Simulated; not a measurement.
# Tb6Se8, PBE: a self-consistent calculation at fixed positions

Program: an electronic-structure code (development build), plane waves with its own PAW datasets. The cell matches entry 4031674 of the Crystallography Open Database, at 1.035 times its volume per atom.

## Input

Lengths are in Å, energies in eV and positions fractional. Keys for the starting density, mixing and convergence are left out.

```yaml
crystal:
  lattice:
    - [-4.404829, 4.404829, 4.404829]
    - [4.404829, -4.404829, 4.404829]
    - [4.404829, 4.404829, -4.404829]
  atoms:
    - { symbol: Tb, position: [0.25, 0.625, 0.375] }
    - { symbol: Tb, position: [0.375, 0.25, 0.625] }
    - { symbol: Tb, position: [0.75, 0.875, 0.125] }
    - { symbol: Tb, position: [0.125, 0.75, 0.875] }
    - { symbol: Tb, position: [0.625, 0.375, 0.25] }
    - { symbol: Tb, position: [0.875, 0.125, 0.75] }
    - { symbol: Se, position: [0.166, 0.166, 0.166] }
    - { symbol: Se, position: [0.834, 0.5, 0.0] }
    - { symbol: Se, position: [0.5, 0.0, 0.334] }
    - { symbol: Se, position: [0.0, 0.834, 0.5] }
    - { symbol: Se, position: [0.334, 0.5, 0.0] }
    - { symbol: Se, position: [0.666, 0.666, 0.666] }
    - { symbol: Se, position: [0.0, 0.334, 0.5] }
    - { symbol: Se, position: [0.5, 0.0, 0.834] }
kpoints:
  mp_grid: { grid: [3, 3, 3], shift: [0.0, 0.0, 0.0] }
magnetization:
  spin_polarized: false
scf:
  occupations: { method: fermi_dirac }
  lower_state_search: "off"
hamiltonian:
  pseudopotentials: { kind: paw }
  xc: pbe
basis:
  ecutwfc: 420
```

## Result

- Free energy: -103411.0232 eV per cell, -7386.5017 eV per atom (its zero depends on the PAW datasets)
- Energy extrapolated to zero smearing: -103408.5596 eV per cell
- Valence electrons: 242
- k-points at the start of the run: 4
- Spin: not polarised

Electrons near each atom are the smooth valence density's integral over a sphere (radii in Å: Tb 1.40, Se 1.40). The spheres may overlap, only waves up to 11 Å⁻¹ are summed, and the values aren't ionic charges.

| Atom | Electrons |
|---|---|
| Tb 1 | 16.80 |
| Tb 2 | 16.80 |
| Tb 3 | 16.80 |
| Tb 4 | 16.80 |
| Tb 5 | 16.80 |
| Tb 6 | 16.80 |
| Se 7 | 15.11 |
| Se 8 | 15.11 |
| Se 9 | 15.11 |
| Se 10 | 15.11 |
| Se 11 | 15.11 |
| Se 12 | 15.11 |
| Se 13 | 15.11 |
| Se 14 | 15.11 |

Long-wave Fourier components of the smooth valence density, as its integral over the cell times exp(-iG·r), in electrons:

| h k l | d, Å | Re | Im |
|---|---|---|---|
| 0 1 1 | 3.596 | -9.96 | 16.0 |
| 0 1 -2 | 3.596 | -9.96 | 16.0 |
| 0 2 -1 | 3.596 | 9.96 | 16.0 |
| 1 0 -2 | 3.596 | 9.96 | -16.0 |
| 1 1 0 | 3.596 | -9.96 | 16.0 |
| 1 1 -2 | 3.596 | 9.96 | -16.0 |
| 1 -2 0 | 3.596 | -9.96 | 16.0 |
| 1 -2 1 | 3.596 | 9.96 | -16.0 |
| 2 0 -1 | 3.596 | -9.96 | -16.0 |
| 2 -1 0 | 3.596 | 9.96 | 16.0 |
| 2 -1 -1 | 3.596 | 9.96 | 16.0 |
| 1 0 1 | 3.596 | -9.96 | 16.0 |
| 0 0 2 | 3.115 | -1.20 | 0.00 |
| 0 2 0 | 3.115 | -1.20 | 0.00 |

This state isn't known to be the ground state.
